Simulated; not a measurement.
# CdF2, PBEsol: a self-consistent calculation at fixed positions

Program: an electronic-structure code (development build), plane waves with its own PAW datasets. The cell matches entry 9009006 of the Crystallography Open Database, at 0.987 times its volume per atom.

## Input

Lengths are in Å, energies in eV and positions fractional. Keys for the starting density, mixing and convergence are left out.

```yaml
crystal:
  lattice:
    - [0.0, 2.682101, 2.682101]
    - [2.682101, 0.0, 2.682101]
    - [2.682101, 2.682101, 0.0]
  atoms:
    - { symbol: Cd, position: [0.0, 0.0, 0.0] }
    - { symbol: F, position: [0.25, 0.25, 0.25] }
    - { symbol: F, position: [0.75, 0.75, 0.75] }
kpoints:
  mp_grid: { grid: [6, 6, 6], shift: [0.0, 0.0, 0.0] }
magnetization:
  spin_polarized: false
scf:
  occupations: { method: cold, width: 0.0759 }
  lower_state_search: "off"
hamiltonian:
  pseudopotentials: { kind: paw }
  xc: pbesol
basis:
  ecutwfc: 420
```

## Result

- Free energy: -9785.8620 eV per cell, -3261.9540 eV per atom (its zero depends on the PAW datasets)
- Energy extrapolated to zero smearing: -9785.8620 eV per cell
- Valence electrons: 34
- k-points at the start of the run: 16
- Spin: not polarised

Electrons near each atom are the smooth valence density's integral over a sphere (radii in Å: Cd 1.40, F 0.96). The spheres may overlap, only waves up to 11 Å⁻¹ are summed, and the values aren't ionic charges.

| Atom | Electrons |
|---|---|
| Cd 1 | 18.58 |
| F 2 | 6.69 |
| F 3 | 6.69 |

Long-wave Fourier components of the smooth valence density, as its integral over the cell times exp(-iG·r), in electrons:

| h k l | d, Å | Re | Im |
|---|---|---|---|
| 0 1 0 | 3.097 | 13.7 | 0.00 |
| 1 0 0 | 3.097 | 13.7 | 0.00 |
| 1 1 1 | 3.097 | 13.7 | 0.00 |
| 0 0 1 | 3.097 | 13.7 | 0.00 |
| 0 1 1 | 2.682 | 2.16 | 0.00 |
| 1 0 1 | 2.682 | 2.16 | 0.00 |
| 1 1 0 | 2.682 | 2.16 | 0.00 |
| 1 2 1 | 1.897 | 16.2 | 0.00 |
| 2 1 1 | 1.897 | 16.2 | 0.00 |
| 0 1 -1 | 1.897 | 16.2 | 0.00 |
| 1 0 -1 | 1.897 | 16.2 | 0.00 |
| 1 1 2 | 1.897 | 16.2 | 0.00 |
| 1 -1 0 | 1.897 | 16.2 | 0.00 |
| 0 2 1 | 1.617 | 6.84 | 0.00 |

This state isn't known to be the ground state.
